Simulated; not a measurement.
# Na5SRuO2, a composed functional: a self-consistent calculation at fixed positions

Program: an electronic-structure code (development build), plane waves with its own PAW datasets. The cell is a known structure type with other elements put in, at an estimated volume. It was generated, and needn't be a real material.

## Input

Lengths are in Å, energies in eV and positions fractional. Keys for the starting density, mixing and convergence are left out.

```yaml
crystal:
  lattice:
    - [4.58401524, 0.0, 0.0]
    - [0.0, 4.58401524, 0.0]
    - [0.0, 0.0, 8.03152354]
  atoms:
    - { symbol: Na, position: [0.0, 0.0, 0.5] }
    - { symbol: S, position: [0.5, 0.5, 0.5] }
    - { symbol: Na, position: [0.0, 0.5, 0.2558] }
    - { symbol: Na, position: [0.5, 0.0, 0.2558] }
    - { symbol: Na, position: [0.0, 0.5, 0.7442] }
    - { symbol: Na, position: [0.5, 0.0, 0.7442] }
    - { symbol: Ru, position: [0.0, 0.0, 0.0] }
    - { symbol: O, position: [0.0, 0.0, 0.2187] }
    - { symbol: O, position: [0.0, 0.0, 0.7813] }
kpoints:
  mp_grid: { grid: [4, 4, 3], shift: [0.0, 0.0, 0.0] }
magnetization:
  spin_polarized: false
scf:
  occupations: { method: cold, width: 0.0737 }
  lower_state_search: "off"
hamiltonian:
  pseudopotentials: { kind: paw }
  xc: { exchange: r2scan, correlation: pbesol }
basis:
  ecutwfc: 500
```

## Result

- Free energy: -15402.5314 eV per cell, -1711.3924 eV per atom (its zero depends on the PAW datasets)
- Energy extrapolated to zero smearing: -15402.5206 eV per cell
- Valence electrons: 79
- k-points at the start of the run: 12
- Spin: not polarised

Electrons near each atom are the smooth valence density's integral over a sphere (radii in Å: Na 1.40, S 1.32, Ru 1.40, O 0.95). The spheres may overlap, only waves up to 11 Å⁻¹ are summed, and the values aren't ionic charges.

| Atom | Electrons |
|---|---|
| Na 1 | 8.37 |
| S 2 | 5.29 |
| Na 3 | 8.36 |
| Na 4 | 8.36 |
| Na 5 | 8.36 |
| Na 6 | 8.36 |
| Ru 7 | 16.02 |
| O 8 | 5.84 |
| O 9 | 5.84 |

Long-wave Fourier components of the smooth valence density, as its integral over the cell times exp(-iG·r), in electrons:

| h k l | d, Å | Re | Im |
|---|---|---|---|
| 0 0 1 | 8.031 | 2.06 | 0.00 |
| 0 1 0 | 4.584 | 26.7 | 0.00 |
| 1 0 0 | 4.584 | 26.7 | 0.00 |
| 0 0 2 | 4.016 | -15.5 | 0.00 |
| 0 1 1 | 3.981 | 10.5 | 0.00 |
| 0 1 -1 | 3.981 | 10.5 | 0.00 |
| 1 0 1 | 3.981 | 10.5 | 0.00 |
| 1 0 -1 | 3.981 | 10.5 | 0.00 |
| 1 1 0 | 3.241 | 2.08 | 0.00 |
| 1 -1 0 | 3.241 | 2.08 | 0.00 |
| 0 1 2 | 3.021 | 5.15 | 0.00 |
| 0 1 -2 | 3.021 | 5.15 | 0.00 |
| 1 0 2 | 3.021 | 5.15 | 0.00 |
| 1 0 -2 | 3.021 | 5.15 | 0.00 |

This state isn't known to be the ground state.
